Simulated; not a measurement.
# Sb2Mg2Ca, r2SCAN: a self-consistent calculation at fixed positions

Program: an electronic-structure code (development build), plane waves with its own PAW datasets. The cell is a crystal's, with a point defect. It was generated, and needn't be a real material.

## Input

Lengths are in Å, energies in eV and positions fractional. Keys for the starting density, mixing and convergence are left out.

```yaml
crystal:
  lattice:
    - [4.520466, -0.024648, -0.003047]
    - [-2.281579, 4.006229, 0.123143]
    - [-0.004956, 0.228431, 7.525012]
  atoms:
    - { symbol: Sb, position: [0.001114, 0.964136, 0.022331] }
    - { symbol: Mg, position: [0.349237, 0.697892, 0.596] }
    - { symbol: Mg, position: [0.742004, 0.31607, 0.361292] }
    - { symbol: Sb, position: [0.36575, 0.693797, 0.265683] }
    - { symbol: Ca, position: [0.622653, 0.298656, 0.760973] }
kpoints:
  mp_grid: { grid: [5, 5, 3], shift: [0.5, 0.0, 0.5] }
magnetization:
  spin_polarized: false
scf:
  occupations: { method: fermi_dirac }
  lower_state_search: "off"
hamiltonian:
  pseudopotentials: { kind: paw }
  xc: r2scan
basis:
  ecutwfc: 500
```

## Result

- Free energy: -18670.9942 eV per cell, -3734.1988 eV per atom (its zero depends on the PAW datasets)
- Energy extrapolated to zero smearing: -18670.9571 eV per cell
- Valence electrons: 60
- k-points at the start of the run: 38
- Spin: not polarised

Electrons near each atom are the smooth valence density's integral over a sphere (radii in Å: Sb 1.40, Mg 1.40, Ca 1.40). The spheres may overlap, only waves up to 11 Å⁻¹ are summed, and the values aren't ionic charges.

| Atom | Electrons |
|---|---|
| Sb 1 | 13.07 |
| Mg 2 | 9.14 |
| Mg 3 | 9.09 |
| Sb 4 | 13.30 |
| Ca 5 | 8.49 |

Long-wave Fourier components of the smooth valence density, as the integral over the cell of the density times exp(-iG·r), in electrons:

| h k l | d, Å | Re | Im |
|---|---|---|---|
| 0 0 1 | 7.515 | -0.86 | -8.41 |
| 0 1 0 | 3.988 | -1.00 | 6.46 |
| 1 -1 0 | 3.951 | -9.25 | 3.92 |
| 1 0 0 | 3.915 | -6.17 | -2.00 |
| 0 0 2 | 3.757 | -5.11 | 0.61 |
| 0 1 1 | 3.615 | 20.5 | 0.57 |
| 1 -1 -1 | 3.542 | 9.99 | -9.72 |
| 1 0 1 | 3.514 | 11.5 | -0.30 |
| 1 -1 1 | 3.454 | 25.7 | -3.17 |
| 0 1 -1 | 3.437 | 7.54 | -1.74 |
| 1 0 -1 | 3.431 | 16.5 | 2.53 |
| 0 1 2 | 2.822 | 23.7 | -1.26 |
| 1 -1 -2 | 2.766 | 6.61 | 3.74 |
| 1 0 2 | 2.751 | 4.49 | -1.26 |

This state isn't known to be the ground state.
